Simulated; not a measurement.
# Ga2Ca2N2, PBEsol: a self-consistent calculation at fixed positions

Program: an electronic-structure code (development build), plane waves with its own PAW datasets. The cell is strained, with displaced atoms. It was generated, and needn't be a real material.

## Input

Lengths are in Å, energies in eV and positions fractional. Keys for the starting density, mixing and convergence are left out.

```yaml
crystal:
  lattice:
    - [3.548582, -0.040261, -0.055256]
    - [-0.040261, 3.505211, 0.00271]
    - [-0.116982, 0.005737, 7.60067]
  atoms:
    - { symbol: Ga, position: [0.998328, 0.491642, 0.090129] }
    - { symbol: Ga, position: [0.481233, 0.982883, 0.922107] }
    - { symbol: Ca, position: [0.967242, 0.494881, 0.65255] }
    - { symbol: Ca, position: [0.513383, 0.992503, 0.351858] }
    - { symbol: "N", position: [0.010788, 0.514429, 0.335077] }
    - { symbol: "N", position: [0.498189, 0.003112, 0.659812] }
kpoints:
  mp_grid: { grid: [5, 5, 3], shift: [0.5, 0.0, 0.5] }
magnetization:
  spin_polarized: false
scf:
  occupations: { method: fermi_dirac }
  lower_state_search: "off"
hamiltonian:
  pseudopotentials: { kind: paw }
  xc: pbesol
total_charge: -2
basis:
  ecutwfc: 420
```

## Result

- Free energy: -11814.8083 eV per cell, -1969.1347 eV per atom (its zero depends on the PAW datasets)
- Energy extrapolated to zero smearing: -11814.7751 eV per cell
- Valence electrons: 58
- k-points at the start of the run: 38
- Spin: not polarised

Electrons near each atom are the smooth valence density's integral over a sphere (radii in Å: Ga 1.40, Ca 1.40, N 1.02). The spheres may overlap, only waves up to 11 Å⁻¹ are summed, and the values aren't ionic charges.

| Atom | Electrons |
|---|---|
| Ga 1 | 12.56 |
| Ga 2 | 12.36 |
| Ca 3 | 8.91 |
| Ca 4 | 8.94 |
| N 5 | 4.92 |
| N 6 | 4.86 |

Long-wave Fourier components of the smooth valence density, as its integral over the cell times exp(-iG·r), in electrons:

| h k l | d, Å | Re | Im |
|---|---|---|---|
| 0 0 1 | 7.598 | 5.53 | -0.73 |
| 0 0 2 | 3.799 | 2.36 | -0.78 |
| 1 0 0 | 3.547 | -0.06 | 0.49 |
| 0 1 0 | 3.505 | -0.03 | 0.92 |
| 1 0 -1 | 3.252 | 0.20 | 4.32 |
| 0 1 1 | 3.183 | 0.07 | 6.19 |
| 0 1 -1 | 3.181 | 0.09 | -5.63 |
| 1 0 1 | 3.176 | -0.20 | -7.76 |
| 1 0 -2 | 2.633 | -3.13 | 17.5 |
| 0 1 2 | 2.577 | -0.30 | 18.4 |
| 0 1 -2 | 2.575 | 3.32 | -18.0 |
| 1 0 2 | 2.553 | 0.13 | -18.8 |
| 0 0 3 | 2.533 | 15.2 | -0.07 |
| 1 -1 0 | 2.522 | -31.7 | -0.10 |

This state isn't known to be the ground state.
